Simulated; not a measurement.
# Ge2O6Li4, PBEsol with spin-orbit coupling: a self-consistent calculation at fixed positions

Program: an electronic-structure code (development build), plane waves with its own PAW datasets. The cell is strained, with displaced atoms. It was generated, and needn't be a real material.

## Input

Lengths are in Å, energies in eV and positions fractional. Keys for the starting density, mixing and convergence are left out.

```yaml
crystal:
  lattice:
    - [-0.180329, 5.605424, -0.208506]
    - [4.939086, -2.961194, 0.166196]
    - [-0.062278, 0.184235, -4.757252]
  atoms:
    - { symbol: Ge, position: [0.193712, 0.016321, 0.502417] }
    - { symbol: Ge, position: [0.823741, 0.993173, 0.995893] }
    - { symbol: O, position: [0.137358, 0.007481, 0.130885] }
    - { symbol: O, position: [0.861832, 0.997348, 0.625992] }
    - { symbol: Li, position: [0.512026, 0.347942, 0.989418] }
    - { symbol: Li, position: [0.491651, 0.656027, 0.485072] }
    - { symbol: Li, position: [0.164877, 0.644659, 0.973536] }
    - { symbol: Li, position: [0.826937, 0.361192, 0.478415] }
    - { symbol: O, position: [0.475483, 0.303184, 0.590372] }
    - { symbol: O, position: [0.52363, 0.689739, 0.089931] }
    - { symbol: O, position: [0.176295, 0.706988, 0.601029] }
    - { symbol: O, position: [0.828739, 0.30809, 0.090506] }
kpoints:
  mp_grid: { grid: [4, 4, 4], shift: [0.5, 0.0, 0.5] }
magnetization:
  noncollinear: true
  spin_orbit: true
scf:
  occupations: { method: fermi_dirac }
hamiltonian:
  pseudopotentials: { kind: paw_fr }
  xc: pbesol
basis:
  ecutwfc: 420
```

## Result

- Free energy: -12692.2002 eV per cell, -1057.6834 eV per atom (its zero depends on the PAW datasets)
- Energy extrapolated to zero smearing: -12692.2002 eV per cell
- Valence electrons: 76
- k-points at the start of the run: 32
- Spin: spinor wavefunctions, with every site's spin moment under 0.01 μB

Electrons near each atom are the smooth valence density's integral over a sphere (radii in Å: Ge 1.40, O 0.95, Li 1.40). The spheres may overlap, only waves up to 11 Å⁻¹ are summed, and the values aren't ionic charges.

| Atom | Electrons |
|---|---|
| Ge 1 | 15.03 |
| Ge 2 | 14.76 |
| O 3 | 5.74 |
| O 4 | 5.78 |
| Li 5 | 3.58 |
| Li 6 | 3.52 |
| Li 7 | 3.77 |
| Li 8 | 3.77 |
| O 9 | 5.87 |
| O 10 | 5.78 |
| O 11 | 5.69 |
| O 12 | 5.68 |

Long-wave Fourier components of the smooth valence density, as the integral over the cell of the density times exp(-iG·r), in electrons:

| h k l | d, Å | Re | Im |
|---|---|---|---|
| 1 -1 0 | 4.976 | 10.3 | -0.80 |
| 0 1 0 | 4.840 | 21.0 | -0.67 |
| 0 0 1 | 4.746 | 0.12 | 0.67 |
| 1 0 0 | 4.710 | 7.93 | -0.48 |
| 1 -1 1 | 3.576 | 0.86 | 18.8 |
| 1 0 1 | 3.434 | 2.08 | 18.9 |
| 0 1 -1 | 3.427 | 0.12 | 0.53 |
| 0 1 1 | 3.352 | -1.41 | 1.71 |
| 1 -1 -1 | 3.308 | -0.11 | 18.8 |
| 1 0 -1 | 3.259 | 0.38 | 18.0 |
| 1 -2 0 | 2.874 | 27.3 | 0.30 |
| 2 -1 0 | 2.792 | -26.0 | 0.86 |
| 1 1 0 | 2.720 | 22.3 | -0.94 |
| 1 -2 1 | 2.524 | -12.4 | 4.25 |

This state isn't known to be the ground state.
